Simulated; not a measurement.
# O2NaH2, PBE: a self-consistent calculation at fixed positions

Program: an electronic-structure code (development build), plane waves with its own PAW datasets. The cell is a crystal's, with a point defect. It was generated, and needn't be a real material.

## Input

Lengths are in Å, energies in eV and positions fractional. Keys for the starting density, mixing and convergence are left out.

```yaml
crystal:
  lattice:
    - [3.447114, 0.030125, 0.006596]
    - [0.030073, 3.512719, 0.012886]
    - [1.391766, 0.033524, 5.850039]
  atoms:
    - { symbol: O, position: [0.940691, 0.246583, 0.22932] }
    - { symbol: O, position: [0.062055, 0.752275, 0.774381] }
    - { symbol: Na, position: [0.510826, 0.752133, 0.169562] }
    - { symbol: H, position: [0.660113, 0.25116, 0.389021] }
    - { symbol: H, position: [0.327508, 0.745462, 0.614814] }
kpoints:
  mp_grid: { grid: [5, 5, 3], shift: [0.0, 0.0, 0.0] }
magnetization:
  spin_polarized: false
scf:
  occupations: { method: fermi_dirac }
  lower_state_search: "off"
hamiltonian:
  pseudopotentials: { kind: paw }
  xc: pbe
basis:
  ecutwfc: 420
```

## Result

- Free energy: -2650.0597 eV per cell, -530.0119 eV per atom (its zero depends on the PAW datasets)
- Energy extrapolated to zero smearing: -2649.9701 eV per cell
- Valence electrons: 23
- k-points at the start of the run: 38
- Spin: not polarised

Electrons near each atom are the smooth valence density's integral over a sphere (radii in Å: O 0.95, Na 1.40, H 0.66). The spheres may overlap, only waves up to 11 Å⁻¹ are summed, and the values aren't ionic charges.

| Atom | Electrons |
|---|---|
| O 1 | 5.51 |
| O 2 | 5.39 |
| Na 3 | 8.27 |
| H 4 | 0.67 |
| H 5 | 0.69 |

Long-wave Fourier components of the smooth valence density, as its integral over the cell times exp(-iG·r), in electrons:

| h k l | d, Å | Re | Im |
|---|---|---|---|
| 0 0 1 | 5.847 | 4.33 | -7.04 |
| 0 1 0 | 3.512 | 0.25 | 6.92 |
| 1 0 0 | 3.352 | 1.48 | 0.46 |
| 1 0 1 | 3.254 | 2.75 | 6.06 |
| 0 1 1 | 3.021 | -3.54 | 3.23 |
| 0 1 -1 | 3.001 | 3.66 | 3.46 |
| 0 0 2 | 2.924 | -11.9 | -5.41 |
| 1 0 -1 | 2.653 | -5.63 | -5.23 |
| 1 0 2 | 2.513 | -3.08 | 5.10 |
| 1 1 0 | 2.443 | 3.15 | -6.07 |
| 1 1 1 | 2.409 | -12.0 | -2.42 |
| 1 -1 0 | 2.407 | -3.01 | 6.06 |
| 1 -1 1 | 2.365 | 11.8 | 2.49 |
| 0 1 2 | 2.255 | 3.64 | -3.06 |

This state isn't known to be the ground state.
